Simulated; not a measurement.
# CdN3O6Cu, PBE: a self-consistent calculation at fixed positions

Program: an electronic-structure code (development build), plane waves with its own PAW datasets. The cell is a known structure type with other elements put in, then strained and with its atoms displaced. It was generated, and needn't be a real material.

## Input

Lengths are in Å, energies in eV and positions fractional. Keys for the starting density, mixing and convergence are left out.

```yaml
crystal:
  lattice:
    - [3.452286, 2.017807, 2.883098]
    - [-3.47225, 2.090906, 2.855541]
    - [0.053324, -4.055151, 2.830996]
  atoms:
    - { symbol: Cd, position: [0.014689, 0.014511, 0.006365] }
    - { symbol: "N", position: [0.032755, 0.096802, 0.471002] }
    - { symbol: "N", position: [0.460326, 0.016606, 0.053166] }
    - { symbol: "N", position: [0.092262, 0.466347, 0.030837] }
    - { symbol: O, position: [0.844554, 0.051544, 0.567586] }
    - { symbol: O, position: [0.587669, 0.843422, 0.061105] }
    - { symbol: O, position: [0.081868, 0.585398, 0.844807] }
    - { symbol: O, position: [0.228333, 0.058223, 0.571971] }
    - { symbol: O, position: [0.566531, 0.220708, 0.051511] }
    - { symbol: O, position: [0.084931, 0.578731, 0.235737] }
    - { symbol: Cu, position: [0.556695, 0.53134, 0.522929] }
kpoints:
  mp_grid: { grid: [4, 4, 4], shift: [0.5, 0.0, 0.5] }
magnetization:
  spin_polarized: false
scf:
  occupations: { method: fermi_dirac }
  lower_state_search: "off"
hamiltonian:
  pseudopotentials: { kind: paw }
  xc: pbe
basis:
  ecutwfc: 420
```

## Result

- Free energy: -19415.1967 eV per cell, -1765.0179 eV per atom (its zero depends on the PAW datasets)
- Energy extrapolated to zero smearing: -19415.1773 eV per cell
- Valence electrons: 90
- k-points at the start of the run: 32
- Spin: not polarised

Electrons near each atom are the smooth valence density's integral over a sphere (radii in Å: Cd 1.40, N 1.02, O 0.95, Cu 1.40). The spheres may overlap, only waves up to 11 Å⁻¹ are summed, and the values aren't ionic charges.

| Atom | Electrons |
|---|---|
| Cd 1 | 19.02 |
| N 2 | 7.58 |
| N 3 | 7.46 |
| N 4 | 7.19 |
| O 5 | 6.48 |
| O 6 | 6.52 |
| O 7 | 6.37 |
| O 8 | 6.38 |
| O 9 | 6.26 |
| O 10 | 6.25 |
| Cu 11 | 17.75 |

Long-wave Fourier components of the smooth valence density, as its integral over the cell times exp(-iG·r), in electrons:

| h k l | d, Å | Re | Im |
|---|---|---|---|
| 0 1 0 | 4.956 | 8.47 | -1.20 |
| 0 0 1 | 4.944 | 7.94 | -1.32 |
| 1 0 0 | 4.929 | 8.09 | -1.17 |
| 0 1 -1 | 3.543 | 19.1 | 0.67 |
| 1 1 0 | 3.529 | 18.1 | -3.60 |
| 1 0 1 | 3.503 | 17.0 | -4.68 |
| 1 0 -1 | 3.478 | 17.2 | -6.25 |
| 1 -1 0 | 3.462 | 18.7 | 1.45 |
| 0 1 1 | 3.459 | 19.6 | -0.26 |
| 1 1 -1 | 2.888 | -15.3 | 8.83 |
| 1 -1 1 | 2.865 | -14.7 | 7.42 |
| 1 1 1 | 2.856 | -10.4 | 18.4 |
| 1 -1 -1 | 2.807 | -17.3 | -2.73 |
| 0 2 0 | 2.478 | 34.1 | -18.3 |

This state isn't known to be the ground state.
